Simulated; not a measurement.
# Sb2B4O7F2N, a composed functional: a self-consistent calculation at fixed positions

Program: an electronic-structure code (development build), plane waves with its own PAW datasets. The cell is a crystal's, with a point defect. It was generated, and needn't be a real material.

## Input

Lengths are in Å, energies in eV and positions fractional. Keys for the starting density, mixing and convergence are left out.

```yaml
crystal:
  lattice:
    - [4.22536, -0.000211, -0.000713]
    - [-1.570312, 5.892677, 0.012204]
    - [-0.609588, -0.497886, 6.712616]
  atoms:
    - { symbol: Sb, position: [0.370026, 0.564027, 0.301668] }
    - { symbol: Sb, position: [0.600077, 0.39905, 0.704043] }
    - { symbol: B, position: [0.039107, 0.951536, 0.29875] }
    - { symbol: B, position: [0.995199, 0.052823, 0.719335] }
    - { symbol: O, position: [0.35918, 0.974294, 0.297325] }
    - { symbol: O, position: [0.674448, 0.026991, 0.697992] }
    - { symbol: F, position: [0.555805, 0.263225, 0.103684] }
    - { symbol: F, position: [0.441476, 0.736456, 0.913995] }
    - { symbol: O, position: [0.842429, 0.760831, 0.267927] }
    - { symbol: O, position: [0.170658, 0.257768, 0.700445] }
    - { symbol: B, position: [0.596706, 0.182209, 0.272084] }
    - { symbol: B, position: [0.397492, 0.822743, 0.718893] }
    - { symbol: O, position: [0.587211, 0.338995, 0.426435] }
    - { symbol: O, position: [0.434965, 0.653438, 0.580688] }
    - { symbol: O, position: [0.906271, 0.122457, 0.290933] }
    - { symbol: "N", position: [0.071925, 0.856637, 0.724711] }
kpoints:
  mp_grid: { grid: [5, 3, 3], shift: [0.0, 0.5, 0.0] }
magnetization:
  spin_polarized: false
scf:
  occupations: { method: cold, width: 0.209 }
  lower_state_search: "off"
hamiltonian:
  pseudopotentials: { kind: paw }
  xc: { exchange: r2scan, correlation: pbe }
basis:
  ecutwfc: 500
```

## Result

- Free energy: -19612.5838 eV per cell, -1225.7865 eV per atom (its zero depends on the PAW datasets)
- Energy extrapolated to zero smearing: -19612.5848 eV per cell
- Valence electrons: 103
- k-points at the start of the run: 23
- Spin: not polarised

Electrons near each atom are the smooth valence density's integral over a sphere (radii in Å: Sb 1.40, B 1.15, O 0.95, F 0.96, N 1.02). The spheres may overlap, only waves up to 11 Å⁻¹ are summed, and the values aren't ionic charges.

| Atom | Electrons |
|---|---|
| Sb 1 | 13.28 |
| Sb 2 | 13.77 |
| B 3 | 6.57 |
| B 4 | 6.11 |
| O 5 | 6.16 |
| O 6 | 6.09 |
| F 7 | 6.98 |
| F 8 | 6.84 |
| O 9 | 6.07 |
| O 10 | 6.15 |
| B 11 | 6.55 |
| B 12 | 5.27 |
| O 13 | 6.13 |
| O 14 | 6.09 |
| O 15 | 6.16 |
| N 16 | 5.35 |

Long-wave Fourier components of the smooth valence density, as its integral over the cell times exp(-iG·r), in electrons:

| h k l | d, Å | Re | Im |
|---|---|---|---|
| 0 0 1 | 6.713 | -16.8 | -1.41 |
| 0 1 0 | 5.877 | -4.46 | -2.92 |
| 0 1 -1 | 4.589 | 2.06 | 3.26 |
| 0 1 1 | 4.272 | 6.40 | 1.73 |
| 1 0 0 | 4.060 | -27.8 | 0.11 |
| 1 -1 0 | 3.847 | 8.34 | 1.18 |
| 1 0 -1 | 3.649 | 3.77 | 1.18 |
| 1 -1 -1 | 3.417 | -6.86 | -1.65 |
| 0 0 2 | 3.357 | -35.2 | -0.79 |
| 1 0 1 | 3.322 | -0.33 | -0.85 |
| 1 -1 1 | 3.264 | -4.64 | -0.49 |
| 0 1 -2 | 3.010 | 4.58 | 1.61 |
| 1 1 0 | 2.993 | 28.1 | 4.84 |
| 0 2 0 | 2.939 | -6.21 | 1.73 |

This state isn't known to be the ground state.
